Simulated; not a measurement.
# Se8Nd4Cu4, PBE: a self-consistent calculation at fixed positions

Program: an electronic-structure code (development build), plane waves with its own PAW datasets. The cell is strained, with displaced atoms. It was generated, and needn't be a real material.

## Input

Lengths are in Å, energies in eV and positions fractional. Keys for the starting density, mixing and convergence are left out.

```yaml
crystal:
  lattice:
    - [6.474387, 0.011414, 0.079041]
    - [0.01265, 7.233523, -0.127631]
    - [-0.796898, -0.122651, 6.83494]
  atoms:
    - { symbol: Se, position: [0.404462, 0.609574, 0.71898] }
    - { symbol: Se, position: [0.589154, 0.110973, 0.781896] }
    - { symbol: Se, position: [0.605157, 0.393362, 0.300495] }
    - { symbol: Se, position: [0.397945, 0.900388, 0.22532] }
    - { symbol: Nd, position: [0.808431, 0.047151, 0.198027] }
    - { symbol: Nd, position: [0.193915, 0.537363, 0.297609] }
    - { symbol: Nd, position: [0.193102, 0.949415, 0.791758] }
    - { symbol: Nd, position: [0.817058, 0.454482, 0.698728] }
    - { symbol: Cu, position: [0.428719, 0.16239, 0.451148] }
    - { symbol: Cu, position: [0.565841, 0.663997, 0.041305] }
    - { symbol: Cu, position: [0.571876, 0.833519, 0.553802] }
    - { symbol: Cu, position: [0.423621, 0.3418, 0.946826] }
    - { symbol: Se, position: [0.079425, 0.223375, 0.491305] }
    - { symbol: Se, position: [0.920311, 0.730976, 0.006115] }
    - { symbol: Se, position: [0.9282, 0.78161, 0.510504] }
    - { symbol: Se, position: [0.07347, 0.272759, 0.005582] }
kpoints:
  mp_grid: { grid: [3, 3, 3], shift: [0.0, 0.5, 0.5] }
magnetization:
  spin_polarized: false
scf:
  occupations: { method: gaussian, width: 0.0175 }
  lower_state_search: "off"
hamiltonian:
  pseudopotentials: { kind: paw }
  xc: pbe
basis:
  ecutwfc: 420
```

## Result

- Free energy: -99587.8397 eV per cell, -6224.2400 eV per atom (its zero depends on the PAW datasets)
- Energy extrapolated to zero smearing: -99587.8320 eV per cell
- Valence electrons: 260
- k-points at the start of the run: 14
- Spin: not polarised

Electrons near each atom are the smooth valence density's integral over a sphere (radii in Å: Se 1.40, Nd 1.40, Cu 1.40). The spheres may overlap, only waves up to 11 Å⁻¹ are summed, and the values aren't ionic charges.

| Atom | Electrons |
|---|---|
| Se 1 | 15.27 |
| Se 2 | 15.26 |
| Se 3 | 15.20 |
| Se 4 | 15.20 |
| Nd 5 | 11.63 |
| Nd 6 | 11.62 |
| Nd 7 | 11.64 |
| Nd 8 | 11.59 |
| Cu 9 | 18.84 |
| Cu 10 | 18.73 |
| Cu 11 | 18.76 |
| Cu 12 | 18.73 |
| Se 13 | 15.29 |
| Se 14 | 15.27 |
| Se 15 | 15.25 |
| Se 16 | 15.28 |

Long-wave Fourier components of the smooth valence density, as its integral over the cell times exp(-iG·r), in electrons:

| h k l | d, Å | Re | Im |
|---|---|---|---|
| 0 1 0 | 7.230 | 0.88 | -0.42 |
| 0 0 1 | 6.841 | -2.31 | 1.36 |
| 1 0 0 | 6.440 | -42.9 | -1.71 |
| 0 1 -1 | 5.059 | -18.0 | 2.24 |
| 1 0 -1 | 4.952 | 1.44 | 2.68 |
| 0 1 1 | 4.884 | -24.8 | 0.23 |
| 1 -1 0 | 4.810 | 20.6 | 0.15 |
| 1 1 0 | 4.808 | -19.3 | -1.08 |
| 1 0 1 | 4.464 | 0.52 | -3.06 |
| 1 1 -1 | 4.135 | 15.5 | 0.35 |
| 1 -1 -1 | 4.038 | 15.3 | 2.79 |
| 1 -1 1 | 3.839 | 22.5 | 4.49 |
| 1 1 1 | 3.759 | 18.6 | 1.30 |
| 0 2 0 | 3.615 | -36.8 | 1.90 |

This state isn't known to be the ground state.
